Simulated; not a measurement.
# SeYb, PBE +U: a self-consistent calculation at fixed positions

Program: an electronic-structure code (development build), plane waves with its own PAW datasets. The cell is a known structure type with other elements put in, then strained and with its atoms displaced. It was generated, and needn't be a real material.

## Input

Lengths are in Å, energies in eV and positions fractional. Keys for the starting density, mixing and convergence are left out.

```yaml
crystal:
  lattice:
    - [1.0e-06, 2.85689, 2.891999]
    - [2.862227, 0.006575, 2.885425]
    - [2.837836, 2.825925, 0.030966]
  atoms:
    - { symbol: Se, position: [0.528374, 0.512672, 0.470178] }
    - { symbol: Yb, position: [0.979931, 0.964407, 0.072115] }
kpoints:
  mp_grid: { grid: [5, 6, 6], shift: [0.5, 0.0, 0.0] }
magnetization:
  spin_polarized: true
scf:
  occupations: { method: fermi_dirac }
hamiltonian:
  pseudopotentials: { kind: paw }
  xc: pbe
  hubbard:
    projectors: all-electron-ortho-atomic
    sites: [{ species: Yb, l: f, u: 5.03, j: 0.48 }]
basis:
  ecutwfc: 420
```

## Result

- Free energy: -19267.2619 eV per cell, -9633.6309 eV per atom (its zero depends on the PAW datasets)
- Energy extrapolated to zero smearing: -19267.2609 eV per cell
- Valence electrons: 40
- k-points at the start of the run: 92
- Spin: collinear, with every site's spin moment under 0.01 μB

Electrons near each atom are the smooth valence density's integral over a sphere (radii in Å: Se 1.40, Yb 1.40). The spheres may overlap, only waves up to 11 Å⁻¹ are summed, and the values aren't ionic charges.

| Atom | Electrons |
|---|---|
| Se 1 | 15.27 |
| Yb 2 | 22.26 |

Eigenvalues of the Hubbard occupation matrices (spin up; spin down):

- Yb 2 4f: 0.99 0.99 0.99 0.99 0.99 0.99 0.99; 0.99 0.99 0.99 0.99 0.99 0.99 0.99

Long-wave Fourier components of the smooth valence density, as its integral over the cell times exp(-iG·r), in electrons:

| h k l | d, Å | Re | Im |
|---|---|---|---|
| 1 0 0 | 3.310 | 5.86 | 4.28 |
| 1 1 1 | 3.309 | 5.75 | -0.98 |
| 0 1 0 | 3.299 | 5.41 | 4.81 |
| 0 0 1 | 3.262 | 4.25 | -9.78 |
| 1 1 0 | 2.873 | 25.4 | 2.79 |
| 0 1 1 | 2.850 | 26.2 | -2.50 |
| 1 0 1 | 2.838 | 25.7 | -5.04 |
| 2 1 1 | 2.032 | 19.8 | -1.66 |
| 1 2 1 | 2.032 | 19.9 | 0.28 |
| 1 -1 0 | 2.020 | 19.8 | -1.95 |
| 1 0 -1 | 2.015 | 17.4 | 3.81 |
| 0 1 -1 | 2.006 | 16.9 | 5.47 |
| 1 1 2 | 2.002 | 17.9 | -5.43 |
| 2 2 1 | 1.738 | 3.55 | 4.60 |

This state isn't known to be the ground state.
